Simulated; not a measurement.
# GdB2Ru3, PBE: a self-consistent calculation at fixed positions

Program: an electronic-structure code (development build), plane waves with its own PAW datasets. The cell matches entry 4331424 of the Crystallography Open Database, at 1.001 times its volume per atom.

## Input

Lengths are in Å, energies in eV and positions fractional. Keys for the starting density, mixing and convergence are left out.

```yaml
crystal:
  lattice:
    - [5.495186, 0.0, 0.0]
    - [-2.747593, 4.758973, 0.0]
    - [0.0, 0.0, 3.025204]
  atoms:
    - { symbol: Gd, position: [0.0, 0.0, 0.0] }
    - { symbol: B, position: [0.3333, 0.6667, 0.0] }
    - { symbol: B, position: [0.6666, 0.3333, 0.0] }
    - { symbol: Ru, position: [0.5, 0.0, 0.5] }
    - { symbol: Ru, position: [0.5, 0.5, 0.5] }
    - { symbol: Ru, position: [0.0, 0.5, 0.5] }
kpoints:
  mp_grid: { grid: [4, 4, 6], shift: [0.0, 0.0, 0.0] }
magnetization:
  spin_polarized: false
scf:
  occupations: { method: fermi_dirac }
  lower_state_search: "off"
hamiltonian:
  pseudopotentials: { kind: paw }
  xc: pbe
basis:
  ecutwfc: 420
```

## Result

- Free energy: -27275.8811 eV per cell, -4545.9802 eV per atom (its zero depends on the PAW datasets)
- Energy extrapolated to zero smearing: -27275.4849 eV per cell
- Valence electrons: 72
- k-points at the start of the run: 28
- Spin: not polarised

Electrons near each atom are the smooth valence density's integral over a sphere (radii in Å: Gd 1.40, B 1.15, Ru 1.40). The spheres may overlap, only waves up to 11 Å⁻¹ are summed, and the values aren't ionic charges.

| Atom | Electrons |
|---|---|
| Gd 1 | 15.97 |
| B 2 | 3.16 |
| B 3 | 3.16 |
| Ru 4 | 15.50 |
| Ru 5 | 15.50 |
| Ru 6 | 15.50 |

Long-wave Fourier components of the smooth valence density, as its integral over the cell times exp(-iG·r), in electrons:

| h k l | d, Å | Re | Im |
|---|---|---|---|
| 0 1 0 | 4.759 | -1.01 | 0.00 |
| 1 0 0 | 4.759 | -1.01 | 0.00 |
| 1 -1 0 | 4.759 | -1.01 | 0.00 |
| 0 0 1 | 3.025 | -15.7 | 0.00 |
| 1 1 0 | 2.748 | 3.05 | 0.00 |
| 1 -2 0 | 2.748 | 3.05 | 0.00 |
| 2 -1 0 | 2.748 | 3.05 | 0.00 |
| 0 1 1 | 2.553 | 16.1 | 0.00 |
| 0 1 -1 | 2.553 | 16.1 | 0.00 |
| 1 0 1 | 2.553 | 16.1 | 0.00 |
| 1 0 -1 | 2.553 | 16.1 | 0.00 |
| 1 -1 1 | 2.553 | 16.1 | 0.00 |
| 1 -1 -1 | 2.553 | 16.1 | 0.00 |
| 0 2 0 | 2.380 | 29.7 | 0.00 |

This state isn't known to be the ground state.
